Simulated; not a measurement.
# PdH3Te, PBE0: a self-consistent calculation at fixed positions

Program: an electronic-structure code (development build), plane waves with its own PAW datasets. The cell is a crystal's, with a point defect. It was generated, and needn't be a real material.

## Input

Lengths are in Å, energies in eV and positions fractional. Keys for the starting density, mixing and convergence are left out.

```yaml
crystal:
  lattice:
    - [3.794308, -3.8e-05, 0.003681]
    - [-3.8e-05, 3.79223, 0.001042]
    - [0.003681, 0.001042, 3.797984]
  atoms:
    - { symbol: Pd, position: [0.03526, 0.996655, 0.993175] }
    - { symbol: H, position: [0.499769, 0.993452, 0.017655] }
    - { symbol: H, position: [0.994155, 0.506348, 0.943903] }
    - { symbol: H, position: [0.98775, 0.006264, 0.488392] }
    - { symbol: Te, position: [0.527692, 0.498611, 0.513289] }
kpoints:
  mp_grid: { grid: [3, 3, 3], shift: [0, 0, 0] }
magnetization:
  spin_polarized: false
scf:
  occupations: { method: fermi_dirac }
hamiltonian:
  pseudopotentials: { kind: paw }
  xc: pbe0
basis:
  ecutwfc: 420
```

## Result

The hybrid ran on the mesh above. Its free energy and density were then corrected to a 5×5×5 mesh, by adding the change that a PBE run showed between the two meshes.

- Free energy: -14002.3663 eV per cell, -2800.4733 eV per atom (its zero depends on the PAW datasets)
- Valence electrons: 37
- k-points at the start of the run: 14
- Spin: not polarised

Electrons near each atom are the smooth valence density's integral over a sphere (radii in Å: Pd 1.40, H 0.66, Te 1.40). The spheres may overlap, only waves up to 11 Å⁻¹ are summed, and the values aren't ionic charges.

| Atom | Electrons |
|---|---|
| Pd 1 | 17.39 |
| H 2 | 0.58 |
| H 3 | 0.56 |
| H 4 | 0.56 |
| Te 5 | 13.85 |

Long-wave Fourier components of the smooth valence density, as its integral over the cell times exp(-iG·r), in electrons:

| h k l | d, Å | Re | Im |
|---|---|---|---|
| 0 0 1 | 3.798 | 3.16 | 1.62 |
| 1 0 0 | 3.794 | 3.08 | -1.01 |
| 0 1 0 | 3.792 | 3.18 | 0.22 |
| 1 0 1 | 2.687 | 17.9 | -3.88 |
| 0 1 1 | 2.684 | 18.4 | -0.19 |
| 0 1 -1 | 2.683 | 18.4 | 0.95 |
| 1 -1 0 | 2.682 | 17.9 | -4.07 |
| 1 1 0 | 2.682 | 18.1 | -3.52 |
| 1 0 -1 | 2.682 | 18.0 | -3.79 |
| 1 1 1 | 2.193 | 0.54 | 0.12 |
| 1 -1 1 | 2.192 | 0.55 | -0.16 |
| 1 -1 -1 | 2.190 | 0.09 | -1.69 |
| 1 1 -1 | 2.189 | 0.22 | -1.38 |
| 0 0 2 | 1.899 | 13.2 | -0.13 |

This state isn't known to be the ground state.
